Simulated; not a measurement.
# LiV, PBE: a self-consistent calculation at fixed positions

Program: an electronic-structure code (development build), plane waves with its own PAW datasets. The system is an isolated atom, molecule or cluster in a periodic box.

## Input

Lengths are in Å, energies in eV and positions fractional. Keys for the starting density, mixing and convergence are left out.

```yaml
crystal:
  lattice:
    - [11.42413, 0.0, 0.0]
    - [0.0, 11.431349, 0.0]
    - [0.0, 0.0, 13.025766]
  atoms:
    - { symbol: Li, position: [0.714491, 0.473287, 0.429018] }
    - { symbol: V, position: [0.810534, 0.441145, 0.60441] }
kpoints:
  mp_grid: { grid: [1, 1, 1], shift: [0.0, 0.0, 0.0] }
magnetization:
  spin_polarized: false
scf:
  occupations: { method: fermi_dirac }
  lower_state_search: "off"
hamiltonian:
  pseudopotentials: { kind: paw }
  xc: pbe
basis:
  ecutwfc: 420
```

## Result

- Free energy: -3109.1330 eV per cell, -1554.5665 eV per atom (its zero depends on the PAW datasets)
- Energy extrapolated to zero smearing: -3108.8064 eV per cell
- Valence electrons: 16
- k-points at the start of the run: 1
- Spin: not polarised

Electrons near each atom are the smooth valence density's integral over a sphere (radii in Å: Li 1.40, V 1.40). The spheres may overlap, only waves up to 11 Å⁻¹ are summed, and the values aren't ionic charges.

| Atom | Electrons |
|---|---|
| Li 1 | 2.36 |
| V 2 | 11.62 |

Long-wave Fourier components of the smooth valence density, as its integral over the cell times exp(-iG·r), in electrons:

| h k l | d, Å | Re | Im |
|---|---|---|---|
| 0 0 1 | 13.026 | -12.7 | 6.67 |
| 0 1 0 | 11.431 | -14.4 | -5.01 |
| 1 0 0 | 11.424 | 4.12 | 14.3 |
| 0 1 1 | 8.592 | 13.9 | -2.00 |
| 0 1 -1 | 8.592 | 8.94 | 9.83 |
| 1 0 1 | 8.589 | -9.01 | -8.52 |
| 1 0 -1 | 8.589 | 2.78 | -14.2 |
| 1 1 0 | 8.081 | 0.82 | -14.4 |
| 1 -1 0 | 8.081 | -8.15 | -11.4 |
| 1 1 1 | 6.867 | 5.46 | 11.1 |
| 1 1 -1 | 6.867 | -6.95 | 11.8 |
| 1 -1 1 | 6.867 | 10.6 | 4.35 |
| 1 -1 -1 | 6.867 | 2.02 | 13.9 |
| 0 0 2 | 6.513 | 4.88 | -9.43 |

This state isn't known to be the ground state.
